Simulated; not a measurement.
# Pb2Mn2O6, r2SCAN +U: a self-consistent calculation at fixed positions

Program: an electronic-structure code (development build), plane waves with its own PAW datasets. The cell is a known structure type with other elements put in, at an estimated volume. It was generated, and needn't be a real material.

## Input

Lengths are in Å, energies in eV and positions fractional. Keys for the starting density, mixing and convergence are left out.

```yaml
crystal:
  lattice:
    - [7.70551306, 0.0, 0.0]
    - [0.0, 3.85275653, 0.0]
    - [0.0, 0.0, 4.12576336]
  atoms:
    - { symbol: Pb, position: [0.0, 0.0, 0.0] }
    - { symbol: Pb, position: [0.5, 0.0, 0.0] }
    - { symbol: Mn, position: [0.25, 0.5, 0.54] }
    - { symbol: Mn, position: [0.75, 0.5, 0.54] }
    - { symbol: O, position: [0.25, 0.5, 0.118] }
    - { symbol: O, position: [0.75, 0.5, 0.118] }
    - { symbol: O, position: [0.25, 0.0, 0.621] }
    - { symbol: O, position: [0.75, 0.0, 0.621] }
    - { symbol: O, position: [0.0, 0.5, 0.621] }
    - { symbol: O, position: [0.5, 0.5, 0.621] }
kpoints:
  mp_grid: { grid: [3, 5, 4], shift: [0.0, 0.0, 0.0] }
magnetization:
  spin_polarized: true
scf:
  occupations: { method: methfessel_paxton, width: 0.2028 }
hamiltonian:
  pseudopotentials: { kind: paw }
  xc: r2scan
  hubbard:
    projectors: atomic
    sites: [{ species: Mn, l: d, u: 3.39, j: 0.82 }]
basis:
  ecutwfc: 500
```

## Result

- Free energy: -35058.2448 eV per cell, -3505.8245 eV per atom (its zero depends on the PAW datasets)
- Energy extrapolated to zero smearing: -35058.2480 eV per cell
- Valence electrons: 94
- k-points at the start of the run: 18
- Spin: collinear
- Total spin moment of the cell: about 6.0 μB

Electrons near each atom are the smooth valence density's integral over a sphere (radii in Å: Pb 1.40, Mn 1.40, O 0.95). The spheres may overlap, only waves up to 11 Å⁻¹ are summed, and the values aren't ionic charges. The spin moments are the program's own, from other spheres that don't overlap.

| Atom | Electrons | Spin moment, μB |
|---|---|---|
| Pb 1 | 11.84 | 0.00 |
| Pb 2 | 11.84 | 0.00 |
| Mn 3 | 15.39 | 2.63 |
| Mn 4 | 15.39 | 2.63 |
| O 5 | 5.70 | -0.02 |
| O 6 | 5.70 | -0.02 |
| O 7 | 5.70 | -0.08 |
| O 8 | 5.70 | -0.08 |
| O 9 | 5.70 | -0.08 |
| O 10 | 5.70 | -0.08 |

Long-wave Fourier components of the smooth valence density, as the integral over the cell of the density times exp(-iG·r), in electrons:

| h k l | d, Å | Re | Im |
|---|---|---|---|
| 0 0 1 | 4.126 | -11.1 | 13.0 |
| 0 1 0 | 3.853 | -14.7 | 0.00 |
| 2 0 0 | 3.853 | -14.7 | 0.00 |
| 0 1 1 | 2.816 | 26.6 | 0.97 |
| 0 1 -1 | 2.816 | 26.6 | -0.97 |
| 2 0 1 | 2.816 | 26.5 | 0.98 |
| 2 0 -1 | 2.816 | 26.5 | -0.98 |
| 2 1 0 | 2.724 | 24.1 | 0.00 |
| 2 -1 0 | 2.724 | 24.1 | 0.00 |
| 2 1 1 | 2.273 | 9.91 | -10.6 |
| 2 1 -1 | 2.273 | 9.91 | 10.6 |
| 2 -1 1 | 2.273 | 9.91 | -10.6 |
| 2 -1 -1 | 2.273 | 9.91 | 10.6 |
| 0 0 2 | 2.063 | 23.7 | -26.5 |

This state isn't known to be the ground state.
